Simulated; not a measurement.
# Pb8O8H8I8, a composed functional: a self-consistent calculation at fixed positions

Program: an electronic-structure code (development build), plane waves with its own PAW datasets. The cell is strained, with displaced atoms. It was generated, and needn't be a real material.

## Input

Lengths are in Å, energies in eV and positions fractional. Keys for the starting density, mixing and convergence are left out.

```yaml
crystal:
  lattice:
    - [7.822399, 0.086836, 0.014493]
    - [0.093462, 8.363288, 0.039506]
    - [0.019397, 0.049127, 10.282346]
  atoms:
    - { symbol: Pb, position: [0.821656, 0.116486, 0.575235] }
    - { symbol: Pb, position: [0.819621, 0.627565, 0.581591] }
    - { symbol: Pb, position: [0.68209, 0.372393, 0.078522] }
    - { symbol: Pb, position: [0.666748, 0.87085, 0.070329] }
    - { symbol: Pb, position: [0.311641, 0.124848, 0.929511] }
    - { symbol: Pb, position: [0.327382, 0.6232, 0.922665] }
    - { symbol: Pb, position: [0.174623, 0.373292, 0.413475] }
    - { symbol: Pb, position: [0.172988, 0.874044, 0.414413] }
    - { symbol: O, position: [0.86998, 0.387254, 0.469996] }
    - { symbol: O, position: [0.878516, 0.879341, 0.479594] }
    - { symbol: O, position: [0.621122, 0.13087, 0.97624] }
    - { symbol: O, position: [0.614956, 0.628685, 0.975653] }
    - { symbol: O, position: [0.385121, 0.363612, 0.031621] }
    - { symbol: O, position: [0.388089, 0.8768, 0.016035] }
    - { symbol: O, position: [0.118568, 0.117502, 0.524565] }
    - { symbol: O, position: [0.120987, 0.620674, 0.518372] }
    - { symbol: H, position: [0.769342, 0.364542, 0.407333] }
    - { symbol: H, position: [0.771078, 0.87459, 0.410388] }
    - { symbol: H, position: [0.736791, 0.130383, 0.918099] }
    - { symbol: H, position: [0.740253, 0.627754, 0.907991] }
    - { symbol: H, position: [0.275557, 0.386671, 0.09039] }
    - { symbol: H, position: [0.253497, 0.885651, 0.080832] }
    - { symbol: H, position: [0.23427, 0.129822, 0.590932] }
    - { symbol: H, position: [0.234516, 0.622638, 0.58995] }
    - { symbol: I, position: [0.548739, 0.119363, 0.323217] }
    - { symbol: I, position: [0.542622, 0.622687, 0.31804] }
    - { symbol: I, position: [0.940638, 0.367637, 0.825824] }
    - { symbol: I, position: [0.953973, 0.875203, 0.820415] }
    - { symbol: I, position: [0.042493, 0.141797, 0.184967] }
    - { symbol: I, position: [0.050634, 0.632547, 0.181022] }
    - { symbol: I, position: [0.456945, 0.364593, 0.683349] }
    - { symbol: I, position: [0.44525, 0.8745, 0.687151] }
kpoints:
  mp_grid: { grid: [3, 2, 2], shift: [0.5, 0.5, 0.0] }
magnetization:
  spin_polarized: false
scf:
  occupations: { method: cold, width: 0.0136 }
  lower_state_search: "off"
hamiltonian:
  pseudopotentials: { kind: paw }
  xc:
    exchange: { pbe: { weight: 1.0, kappa: 0.858, mu: 0.1587 } }
    correlation: lda
basis:
  ecutwfc: 420
```

## Result

- Free energy: -160036.5754 eV per cell, -5001.1430 eV per atom (its zero depends on the PAW datasets)
- Energy extrapolated to zero smearing: -160036.5754 eV per cell
- Valence electrons: 304
- k-points at the start of the run: 6
- Spin: not polarised

Electrons near each atom are the smooth valence density's integral over a sphere (radii in Å: Pb 1.40, O 0.95, H 0.66, I 1.40). The spheres may overlap, only waves up to 11 Å⁻¹ are summed, and the values aren't ionic charges.

| Atom | Electrons |
|---|---|
| Pb 1 | 11.89 |
| Pb 2 | 11.86 |
| Pb 3 | 11.89 |
| Pb 4 | 11.94 |
| Pb 5 | 11.89 |
| Pb 6 | 11.88 |
| Pb 7 | 11.86 |
| Pb 8 | 11.88 |
| O 9 | 5.77 |
| O 10 | 5.76 |
| O 11 | 5.75 |
| O 12 | 5.70 |
| O 13 | 5.77 |
| O 14 | 5.68 |
| O 15 | 5.71 |
| O 16 | 5.69 |
| H 17 | 0.89 |
| H 18 | 0.77 |
| H 19 | 0.81 |
| H 20 | 0.64 |
| H 21 | 0.85 |
| H 22 | 0.60 |
| H 23 | 0.71 |
| H 24 | 0.69 |
| I 25 | 15.15 |
| I 26 | 15.15 |
| I 27 | 15.15 |
| I 28 | 15.15 |
| I 29 | 15.16 |
| I 30 | 15.15 |
| I 31 | 15.14 |
| I 32 | 15.15 |

Long-wave Fourier components of the smooth valence density, as its integral over the cell times exp(-iG·r), in electrons:

| h k l | d, Å | Re | Im |
|---|---|---|---|
| 0 0 1 | 10.282 | 2.13 | -1.43 |
| 0 1 0 | 8.361 | 1.41 | -1.16 |
| 1 0 0 | 7.821 | -0.68 | 1.10 |
| 0 1 1 | 6.517 | -2.43 | 1.82 |
| 0 1 -1 | 6.457 | 0.24 | -3.37 |
| 1 0 1 | 6.236 | -24.3 | -2.05 |
| 1 0 -1 | 6.214 | -19.7 | 1.16 |
| 1 1 0 | 5.776 | 1.87 | -2.02 |
| 1 -1 0 | 5.649 | -1.16 | 0.02 |
| 0 0 2 | 5.141 | 19.8 | 4.28 |
| 1 1 1 | 5.056 | -0.07 | -2.27 |
| 1 1 -1 | 5.016 | -1.07 | -4.75 |
| 1 -1 -1 | 4.959 | -4.09 | 0.41 |
| 1 -1 1 | 4.943 | 2.04 | 2.70 |

This state isn't known to be the ground state.
